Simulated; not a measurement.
# Fe2Cl2O2, a composed functional: a self-consistent calculation at fixed positions

Program: an electronic-structure code (development build), plane waves with its own PAW datasets. The cell is strained, with displaced atoms. It was generated, and needn't be a real material.

## Input

Lengths are in Å, energies in eV and positions fractional. Keys for the starting density, mixing and convergence are left out.

```yaml
crystal:
  lattice:
    - [3.851385, -0.016392, -0.119901]
    - [-0.03344, 7.696478, -0.237163]
    - [-0.105512, -0.102306, 3.383539]
  atoms:
    - { symbol: Fe, position: [0.974278, 0.112986, 0.508329], spin: 4.0 }
    - { symbol: Fe, position: [0.51795, 0.880954, 0.996341], spin: 4.0 }
    - { symbol: Cl, position: [0.039098, 0.295431, 0.06319] }
    - { symbol: Cl, position: [0.506361, 0.700414, 0.470475] }
    - { symbol: O, position: [0.018868, 0.893146, 0.972331] }
    - { symbol: O, position: [0.516219, 0.096127, 0.485715] }
kpoints:
  mp_grid: { grid: [5, 3, 5], shift: [0, 0, 0] }
magnetization:
  spin_polarized: true
scf:
  occupations: { method: fermi_dirac, width: 0.0848 }
hamiltonian:
  pseudopotentials: { kind: paw }
  xc:
    exchange: hjs_pbesol
    correlation: pbesol
    exx: { coeff: 0.26, omega: 0.175 }
basis:
  ecutwfc: 420
```

## Result

- Free energy: -12175.2259 eV per cell, -2029.2043 eV per atom (its zero depends on the PAW datasets)
- Energy extrapolated to zero smearing: -12175.2259 eV per cell
- Valence electrons: 58
- k-points at the start of the run: 38
- Spin: collinear
- Total spin moment of the cell: about 10.0 μB

Electrons near each atom are the smooth valence density's integral over a sphere (radii in Å: Fe 1.40, Cl 1.28, O 0.95). The spheres may overlap, only waves up to 11 Å⁻¹ are summed, and the values aren't ionic charges. The spin moments are the program's own, from other spheres that don't overlap.

| Atom | Electrons | Spin moment, μB |
|---|---|---|
| Fe 1 | 15.90 | 3.68 |
| Fe 2 | 15.75 | 3.88 |
| Cl 3 | 6.38 | 0.20 |
| Cl 4 | 6.39 | 0.21 |
| O 5 | 5.68 | 0.45 |
| O 6 | 5.72 | 0.44 |

Long-wave Fourier components of the smooth valence density, as its integral over the cell times exp(-iG·r), in electrons:

| h k l | d, Å | Re | Im |
|---|---|---|---|
| 0 1 0 | 7.685 | 27.7 | 0.69 |
| 1 0 0 | 3.846 | -0.19 | 2.44 |
| 0 2 0 | 3.843 | -1.95 | 0.10 |
| 1 -1 0 | 3.455 | 0.31 | 20.4 |
| 1 1 0 | 3.423 | 0.07 | -15.0 |
| 0 0 1 | 3.374 | -0.30 | -1.07 |
| 0 1 -1 | 3.162 | 0.92 | 12.2 |
| 0 1 1 | 3.022 | -1.58 | 15.1 |
| 1 -2 0 | 2.734 | -1.61 | 10.5 |
| 1 2 0 | 2.703 | 2.07 | -8.64 |
| 1 0 -1 | 2.619 | -6.74 | -2.96 |
| 0 2 -1 | 2.616 | -0.78 | 29.5 |
| 0 3 0 | 2.562 | -10.3 | -0.79 |
| 1 1 -1 | 2.510 | -11.0 | -2.34 |

This state isn't known to be the ground state.
